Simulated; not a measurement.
# Si6Zr3Mn4, PBE: a self-consistent calculation at fixed positions

Program: an electronic-structure code (development build), plane waves with its own PAW datasets. The cell is a slab in vacuum. It was generated, and needn't be a real material.

## Input

Lengths are in Å, energies in eV and positions fractional. Keys for the starting density, mixing and convergence are left out.

```yaml
crystal:
  lattice:
    - [3.515103, 0.0, 0.0]
    - [0.177582, 3.82044, 0.0]
    - [0.0, 0.0, 24.26971]
  atoms:
    - { symbol: Si, position: [0.056068, 0.026204, 0.242006] }
    - { symbol: Si, position: [0.650352, 0.602248, 0.48286] }
    - { symbol: Zr, position: [0.97134, 0.96762, 0.077978] }
    - { symbol: Si, position: [0.088648, 0.559438, 0.362719] }
    - { symbol: Si, position: [0.606946, 0.069967, 0.362497] }
    - { symbol: Si, position: [0.494647, 0.456288, 0.119814] }
    - { symbol: Si, position: [0.450178, 0.451747, 0.028523] }
    - { symbol: Mn, position: [0.195179, 0.634417, 0.549356] }
    - { symbol: Mn, position: [0.677159, 0.128412, 0.546273] }
    - { symbol: Mn, position: [0.499826, 0.00377, 0.179391] }
    - { symbol: Mn, position: [0.007222, 0.506429, 0.18331] }
    - { symbol: Zr, position: [0.564658, 0.528883, 0.27748] }
    - { symbol: Zr, position: [0.144179, 0.108714, 0.449368] }
kpoints:
  mp_grid: { grid: [5, 5, 1], shift: [0.0, 0.5, 0.0] }
magnetization:
  spin_polarized: false
scf:
  occupations: { method: gaussian, width: 0.023 }
  lower_state_search: "off"
hamiltonian:
  pseudopotentials: { kind: paw }
  xc: pbe
basis:
  ecutwfc: 420
```

## Result

- Free energy: -31962.1578 eV per cell, -2458.6275 eV per atom (its zero depends on the PAW datasets)
- Energy extrapolated to zero smearing: -31962.1547 eV per cell
- Valence electrons: 120
- k-points at the start of the run: 13
- Spin: not polarised

Electrons near each atom are the smooth valence density's integral over a sphere (radii in Å: Si 1.40, Zr 1.40, Mn 1.40). The spheres may overlap, only waves up to 11 Å⁻¹ are summed, and the values aren't ionic charges.

| Atom | Electrons |
|---|---|
| Si 1 | 3.98 |
| Si 2 | 3.82 |
| Zr 3 | 10.07 |
| Si 4 | 3.52 |
| Si 5 | 3.52 |
| Si 6 | 4.15 |
| Si 7 | 3.36 |
| Mn 8 | 14.54 |
| Mn 9 | 14.52 |
| Mn 10 | 15.13 |
| Mn 11 | 15.08 |
| Zr 12 | 10.29 |
| Zr 13 | 10.26 |

Long-wave Fourier components of the smooth valence density, as its integral over the cell times exp(-iG·r), in electrons:

| h k l | d, Å | Re | Im |
|---|---|---|---|
| 0 0 1 | 24.270 | -20.9 | -52.9 |
| 0 0 2 | 12.135 | 12.3 | -34.8 |
| 0 0 3 | 8.090 | -41.9 | 14.2 |
| 0 0 4 | 6.067 | 11.6 | -6.61 |
| 0 0 5 | 4.854 | 5.98 | 19.9 |
| 0 0 6 | 4.045 | 2.83 | -26.3 |
| 0 1 0 | 3.820 | 2.83 | -1.84 |
| 0 1 1 | 3.774 | 0.40 | 5.55 |
| 0 1 -1 | 3.774 | 0.89 | 1.51 |
| 0 1 2 | 3.644 | 14.7 | -6.94 |
| 0 1 -2 | 3.644 | 8.13 | 0.12 |
| 1 0 0 | 3.511 | 1.00 | -2.23 |
| 1 0 1 | 3.475 | 3.18 | 5.42 |
| 1 0 -1 | 3.475 | 1.20 | 2.83 |

This state isn't known to be the ground state.
